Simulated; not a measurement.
# CuO3As2, r2SCAN: a self-consistent calculation at fixed positions

Program: an electronic-structure code (development build), plane waves with its own PAW datasets. The system is an isolated atom, molecule or cluster in a periodic box.

## Input

Lengths are in Å, energies in eV and positions fractional. Keys for the starting density, mixing and convergence are left out.

```yaml
crystal:
  lattice:
    - [9.81657, 0.0, 0.0]
    - [0.0, 12.357512, 0.0]
    - [0.0, 0.0, 12.307781]
  atoms:
    - { symbol: Cu, position: [0.478009433, 0.502028396, 0.521976639], spin: 1 }
    - { symbol: O, position: [0.564392015, 0.389678133, 0.593391102] }
    - { symbol: O, position: [0.396683337, 0.614737799, 0.459259119] }
    - { symbol: As, position: [0.478103697, 0.315117612, 0.683609118] }
    - { symbol: As, position: [0.481433626, 0.684882388, 0.371960523] }
    - { symbol: O, position: [0.603316663, 0.609781775, 0.316390882] }
kpoints:
  mp_grid: { grid: [1, 1, 1], shift: [0.0, 0.0, 0.0] }
magnetization:
  spin_polarized: true
scf:
  occupations: { method: gaussian, width: 0.0483 }
hamiltonian:
  pseudopotentials: { kind: paw }
  xc: r2scan
total_charge: 1
basis:
  ecutwfc: 500
```

## Result

- Free energy: -18053.4775 eV per cell, -3008.9129 eV per atom (its zero depends on the PAW datasets)
- Energy extrapolated to zero smearing: -18053.4775 eV per cell
- Valence electrons: 66
- k-points at the start of the run: 1
- Spin: collinear
- Total spin moment of the cell: about 0.0 μB

Electrons near each atom are the smooth valence density's integral over a sphere (radii in Å: Cu 1.40, O 0.95, As 1.40). The spheres may overlap, only waves up to 11 Å⁻¹ are summed, and the values aren't ionic charges. The spin moments are the program's own, from other spheres that don't overlap.

| Atom | Electrons | Spin moment, μB |
|---|---|---|
| Cu 1 | 18.85 | 0.25 |
| O 2 | 5.70 | -0.01 |
| O 3 | 5.88 | 0.06 |
| As 4 | 14.22 | -0.09 |
| As 5 | 15.54 | 0.00 |
| O 6 | 5.60 | 0.34 |

Long-wave Fourier components of the smooth valence density, as its integral over the cell times exp(-iG·r), in electrons:

| h k l | d, Å | Re | Im |
|---|---|---|---|
| 0 1 0 | 12.357 | -43.4 | 4.41 |
| 0 0 1 | 12.308 | -46.9 | 1.33 |
| 1 0 0 | 9.817 | -60.3 | -3.63 |
| 0 1 1 | 8.720 | 60.8 | -6.77 |
| 0 1 -1 | 8.720 | 6.83 | -5.43 |
| 1 1 0 | 7.686 | 40.9 | -1.05 |
| 1 -1 0 | 7.686 | 38.1 | 4.98 |
| 1 0 1 | 7.675 | 45.1 | 2.02 |
| 1 0 -1 | 7.675 | 41.0 | 6.76 |
| 1 1 1 | 6.519 | -60.2 | 3.16 |
| 1 1 -1 | 6.519 | -7.77 | 0.66 |
| 1 -1 1 | 6.519 | -4.78 | -6.45 |
| 1 -1 -1 | 6.519 | -51.5 | -9.89 |
| 0 2 0 | 6.179 | 2.55 | -6.16 |

This state isn't known to be the ground state.
